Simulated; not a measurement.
# Cu2Si2Ho2, a composed functional: a self-consistent calculation at fixed positions

Program: an electronic-structure code (development build), plane waves with its own PAW datasets. The cell is disordered. It was generated, and needn't be a real material.

## Input

Lengths are in Å, energies in eV and positions fractional. Keys for the starting density, mixing and convergence are left out.

```yaml
crystal:
  lattice:
    - [4.14452, 0.272653, -0.483169]
    - [0.587145, 6.110193, 0.385809]
    - [-0.403469, -0.042072, 4.550653]
  atoms:
    - { symbol: Cu, position: [0.74194, 0.378507, 0.252322] }
    - { symbol: Cu, position: [0.768548, 0.7655, 0.336818] }
    - { symbol: Si, position: [0.213478, 0.312099, 0.061997] }
    - { symbol: Si, position: [0.317539, 0.16984, 0.63319] }
    - { symbol: Ho, position: [0.40483, 0.581356, 0.677546] }
    - { symbol: Ho, position: [0.924924, 0.965801, 0.870026] }
kpoints:
  mp_grid: { grid: [5, 3, 4], shift: [0.0, 0.0, 0.5] }
magnetization:
  spin_polarized: false
scf:
  occupations: { method: fermi_dirac, width: 0.1139 }
  lower_state_search: "off"
hamiltonian:
  pseudopotentials: { kind: paw }
  xc: { exchange: rpw86, correlation: lda }
basis:
  ecutwfc: 420
```

## Result

- Free energy: -37616.0618 eV per cell, -6269.3436 eV per atom (its zero depends on the PAW datasets)
- Energy extrapolated to zero smearing: -37615.4422 eV per cell
- Valence electrons: 88
- k-points at the start of the run: 30
- Spin: not polarised

Electrons near each atom are the smooth valence density's integral over a sphere (radii in Å: Cu 1.40, Si 1.40, Ho 1.40). The spheres may overlap, only waves up to 11 Å⁻¹ are summed, and the values aren't ionic charges.

| Atom | Electrons |
|---|---|
| Cu 1 | 18.79 |
| Cu 2 | 18.60 |
| Si 3 | 3.74 |
| Si 4 | 3.68 |
| Ho 5 | 19.15 |
| Ho 6 | 19.26 |

Long-wave Fourier components of the smooth valence density, as its integral over the cell times exp(-iG·r), in electrons:

| h k l | d, Å | Re | Im |
|---|---|---|---|
| 0 1 0 | 6.060 | -8.79 | 12.9 |
| 0 0 1 | 4.460 | -4.23 | -2.76 |
| 1 0 0 | 4.038 | 1.69 | 26.7 |
| 0 1 1 | 3.734 | 8.34 | 0.34 |
| 1 1 0 | 3.650 | 19.6 | 3.71 |
| 0 1 -1 | 3.465 | 19.7 | -19.2 |
| 1 0 -1 | 3.371 | -17.4 | 2.31 |
| 1 -1 0 | 3.131 | 26.9 | 4.22 |
| 1 1 -1 | 3.050 | 23.0 | -17.0 |
| 0 2 0 | 3.030 | 4.53 | 11.4 |
| 1 -1 -1 | 2.853 | 22.5 | -13.2 |
| 1 0 1 | 2.719 | 40.2 | -2.83 |
| 1 1 1 | 2.643 | -5.80 | 22.8 |
| 1 2 0 | 2.642 | -21.6 | 2.73 |

This state isn't known to be the ground state.
